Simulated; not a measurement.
# RuHf, a composed functional: a self-consistent calculation at fixed positions

Program: an electronic-structure code (development build), plane waves with its own PAW datasets. The cell is strained, with displaced atoms. It was generated, and needn't be a real material.

## Input

Lengths are in Å, energies in eV and positions fractional. Keys for the starting density, mixing and convergence are left out.

```yaml
crystal:
  lattice:
    - [3.186723, 0.059981, 0.028599]
    - [0.059981, 3.159883, 0.039504]
    - [0.028599, 0.039504, 3.147071]
  atoms:
    - { symbol: Ru, position: [0.504852, 0.52776, 0.514816] }
    - { symbol: Hf, position: [0.027199, 0.997865, 0.993775] }
kpoints:
  mp_grid: { grid: [4, 4, 4], shift: [0, 0, 0] }
magnetization:
  spin_polarized: false
scf:
  occupations: { method: fermi_dirac }
hamiltonian:
  pseudopotentials: { kind: paw }
  xc: { preset: r2scan0, exx: 0.212 }
basis:
  ecutwfc: 500
```

## Result

The hybrid ran on the mesh above. Its free energy and density were then corrected to a 6×6×6 mesh, by adding the change that an r2SCAN run showed between the two meshes.

- Free energy: -21620.5063 eV per cell, -10810.2531 eV per atom (its zero depends on the PAW datasets)
- Valence electrons: 42
- k-points at the start of the run: 36
- Spin: not polarised

Electrons near each atom are the smooth valence density's integral over a sphere (radii in Å: Ru 1.40, Hf 1.40). The spheres may overlap, only waves up to 11 Å⁻¹ are summed, and the values aren't ionic charges.

| Atom | Electrons |
|---|---|
| Ru 1 | 15.51 |
| Hf 2 | 24.27 |

Long-wave Fourier components of the smooth valence density, as its integral over the cell times exp(-iG·r), in electrons:

| h k l | d, Å | Re | Im |
|---|---|---|---|
| 1 0 0 | 3.185 | 7.57 | -2.78 |
| 0 1 0 | 3.158 | 7.96 | 2.03 |
| 0 0 1 | 3.146 | 7.82 | 1.66 |
| 1 1 0 | 2.285 | 20.7 | -3.62 |
| 1 0 1 | 2.258 | 20.6 | -2.66 |
| 0 1 1 | 2.256 | 20.4 | -1.11 |
| 1 0 -1 | 2.219 | 20.0 | -2.40 |
| 0 1 -1 | 2.202 | 20.1 | -0.89 |
| 1 -1 0 | 2.201 | 19.8 | -1.50 |
| 1 1 1 | 1.876 | 6.32 | 0.16 |
| 1 1 -1 | 1.823 | 5.85 | -1.58 |
| 1 -1 -1 | 1.808 | 5.86 | -3.45 |
| 1 -1 1 | 1.799 | 5.85 | -1.77 |
| 2 0 0 | 1.592 | 11.8 | -3.14 |

This state isn't known to be the ground state.
